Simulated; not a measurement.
# IrFe, PBE: a self-consistent calculation at fixed positions

Program: an electronic-structure code (development build), plane waves with its own PAW datasets. The cell is a known structure type with other elements put in, then strained and with its atoms displaced. It was generated, and needn't be a real material.

## Input

Lengths are in Å, energies in eV and positions fractional. Keys for the starting density, mixing and convergence are left out.

```yaml
crystal:
  lattice:
    - [3.078457, -0.023709, 0.025386]
    - [-0.023709, 3.080979, 0.051807]
    - [0.025386, 0.051807, 3.066168]
  atoms:
    - { symbol: Ir, position: [0.449798, 0.522995, 0.483572] }
    - { symbol: Fe, position: [0.039668, 0.990327, 0.024181] }
kpoints:
  mp_grid: { grid: [6, 6, 6], shift: [0.0, 0.5, 0.5] }
magnetization:
  spin_polarized: false
scf:
  occupations: { method: fermi_dirac }
  lower_state_search: "off"
hamiltonian:
  pseudopotentials: { kind: paw }
  xc: pbe
basis:
  ecutwfc: 420
```

## Result

- Free energy: -16414.6032 eV per cell, -8207.3016 eV per atom (its zero depends on the PAW datasets)
- Energy extrapolated to zero smearing: -16414.4967 eV per cell
- Valence electrons: 33
- k-points at the start of the run: 108
- Spin: not polarised

Electrons near each atom are the smooth valence density's integral over a sphere (radii in Å: Ir 1.40, Fe 1.40). The spheres may overlap, only waves up to 11 Å⁻¹ are summed, and the values aren't ionic charges.

| Atom | Electrons |
|---|---|
| Ir 1 | 15.90 |
| Fe 2 | 15.86 |

Long-wave Fourier components of the smooth valence density, as its integral over the cell times exp(-iG·r), in electrons:

| h k l | d, Å | Re | Im |
|---|---|---|---|
| 0 1 0 | 3.079 | 1.53 | 2.19 |
| 1 0 0 | 3.078 | 1.59 | -6.07 |
| 0 0 1 | 3.064 | 1.38 | -2.82 |
| 0 1 1 | 2.210 | 15.8 | -1.11 |
| 1 -1 0 | 2.194 | 14.6 | 0.15 |
| 1 0 1 | 2.190 | 14.4 | -0.88 |
| 1 1 0 | 2.160 | 15.2 | -0.59 |
| 1 0 -1 | 2.154 | 15.2 | 0.48 |
| 0 1 -1 | 2.136 | 14.8 | 0.33 |
| 1 1 1 | 1.796 | 2.64 | -3.74 |
| 1 -1 -1 | 1.794 | 3.10 | -2.77 |
| 1 -1 1 | 1.774 | 2.83 | -5.64 |
| 1 1 -1 | 1.737 | 2.95 | -0.54 |
| 0 2 0 | 1.540 | 9.13 | -0.14 |

This state isn't known to be the ground state.
